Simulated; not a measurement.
# Yb2Bi2Au2, PBE: a self-consistent calculation at fixed positions

Program: an electronic-structure code (development build), plane waves with its own PAW datasets. The cell is strained, with displaced atoms. It was generated, and needn't be a real material.

## Input

Lengths are in Å, energies in eV and positions fractional. Keys for the starting density, mixing and convergence are left out.

```yaml
crystal:
  lattice:
    - [-3.41584, -0.003034, 3.493598]
    - [3.373259, 0.027732, 3.451017]
    - [0.030766, 6.864509, 0.024698]
  atoms:
    - { symbol: Yb, position: [0.040671, 0.494713, 0.252866], spin: 1.0 }
    - { symbol: Yb, position: [0.536855, 0.980942, 0.739105], spin: 1.0 }
    - { symbol: Bi, position: [0.004647, 0.050732, 0.492307], spin: 0.0 }
    - { symbol: Bi, position: [0.513579, 0.487236, 0.992789], spin: 0.0 }
    - { symbol: Au, position: [0.974551, 0.979734, 0.016592], spin: 0.0 }
    - { symbol: Au, position: [0.447672, 0.525666, 0.507479], spin: 0.0 }
kpoints:
  mp_grid: { grid: [4, 4, 3], shift: [0.5, 0.5, 0.0] }
magnetization:
  spin_polarized: true
scf:
  occupations: { method: gaussian, width: 0.0126 }
hamiltonian:
  pseudopotentials: { kind: paw }
  xc: pbe
basis:
  ecutwfc: 420
```

## Result

- Free energy: -78682.5745 eV per cell, -13113.7624 eV per atom (its zero depends on the PAW datasets)
- Energy extrapolated to zero smearing: -78682.5741 eV per cell
- Valence electrons: 116
- k-points at the start of the run: 24
- Spin: collinear, with every site's spin moment under 0.01 μB

Electrons near each atom are the smooth valence density's integral over a sphere (radii in Å: Yb 1.40, Bi 1.40, Au 1.40). The spheres may overlap, only waves up to 11 Å⁻¹ are summed, and the values aren't ionic charges.

| Atom | Electrons |
|---|---|
| Yb 1 | 22.29 |
| Yb 2 | 22.20 |
| Bi 3 | 13.02 |
| Bi 4 | 12.95 |
| Au 5 | 17.80 |
| Au 6 | 17.86 |

Long-wave Fourier components of the smooth valence density, as its integral over the cell times exp(-iG·r), in electrons:

| h k l | d, Å | Re | Im |
|---|---|---|---|
| 0 0 1 | 6.864 | -1.97 | -1.08 |
| 1 0 0 | 4.885 | 0.57 | -2.41 |
| 0 1 0 | 4.824 | -0.59 | 1.75 |
| 1 0 -1 | 3.983 | 16.9 | 47.4 |
| 1 0 1 | 3.977 | -0.50 | -31.7 |
| 0 1 1 | 3.969 | 4.56 | 36.1 |
| 0 1 -1 | 3.926 | 10.4 | -32.5 |
| 1 1 0 | 3.472 | 8.20 | 8.70 |
| 0 0 2 | 3.432 | 8.53 | -4.01 |
| 1 -1 0 | 3.394 | 8.33 | 18.7 |
| 1 1 1 | 3.107 | 3.47 | 3.06 |
| 1 1 -1 | 3.089 | -0.39 | 4.84 |
| 1 -1 -1 | 3.054 | 3.93 | -8.95 |
| 1 -1 1 | 3.032 | 1.93 | -9.69 |

This state isn't known to be the ground state.
